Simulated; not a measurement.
# OBeY3, PBE: a self-consistent calculation at fixed positions

Program: an electronic-structure code (development build), plane waves with its own PAW datasets. The cell is a known structure type with other elements put in, at an estimated volume. It was generated, and needn't be a real material.

## Input

Lengths are in Å, energies in eV and positions fractional. Keys for the starting density, mixing and convergence are left out.

```yaml
crystal:
  lattice:
    - [4.508552, 0.0, 0.0]
    - [0.0, 4.508552, 0.0]
    - [0.0, 0.0, 4.508552]
  atoms:
    - { symbol: O, position: [0.0, 0.0, 0.0] }
    - { symbol: Be, position: [0.5, 0.5, 0.5] }
    - { symbol: "Y", position: [0.5, 0.0, 0.0] }
    - { symbol: "Y", position: [0.0, 0.5, 0.0] }
    - { symbol: "Y", position: [0.0, 0.0, 0.5] }
kpoints:
  mp_grid: { grid: [4, 4, 4], shift: [0.0, 0.0, 0.0] }
magnetization:
  spin_polarized: false
scf:
  occupations: { method: fermi_dirac }
  lower_state_search: "off"
hamiltonian:
  pseudopotentials: { kind: paw }
  xc: pbe
basis:
  ecutwfc: 420
```

## Result

- Free energy: -12208.6442 eV per cell, -2441.7288 eV per atom (its zero depends on the PAW datasets)
- Energy extrapolated to zero smearing: -12208.5894 eV per cell
- Valence electrons: 41
- k-points at the start of the run: 10
- Spin: not polarised

Electrons near each atom are the smooth valence density's integral over a sphere (radii in Å: O 0.95, Be 1.31, Y 1.40). The spheres may overlap, only waves up to 11 Å⁻¹ are summed, and the values aren't ionic charges.

| Atom | Electrons |
|---|---|
| O 1 | 5.84 |
| Be 2 | 1.57 |
| Y 3 | 9.17 |
| Y 4 | 9.17 |
| Y 5 | 9.17 |

Long-wave Fourier components of the smooth valence density, as its integral over the cell times exp(-iG·r), in electrons:

| h k l | d, Å | Re | Im |
|---|---|---|---|
| 0 0 1 | 4.509 | 11.5 | 0.00 |
| 0 1 0 | 4.509 | 11.5 | 0.00 |
| 1 0 0 | 4.509 | 11.5 | 0.00 |
| 0 1 1 | 3.188 | -0.39 | 0.00 |
| 0 1 -1 | 3.188 | -0.39 | 0.00 |
| 1 0 1 | 3.188 | -0.39 | 0.00 |
| 1 0 -1 | 3.188 | -0.39 | 0.00 |
| 1 1 0 | 3.188 | -0.39 | 0.00 |
| 1 -1 0 | 3.188 | -0.39 | 0.00 |
| 1 1 1 | 2.603 | -9.42 | 0.00 |
| 1 1 -1 | 2.603 | -9.42 | 0.00 |
| 1 -1 1 | 2.603 | -9.42 | 0.00 |
| 1 -1 -1 | 2.603 | -9.42 | 0.00 |
| 0 0 2 | 2.254 | 14.4 | 0.00 |

This state isn't known to be the ground state.
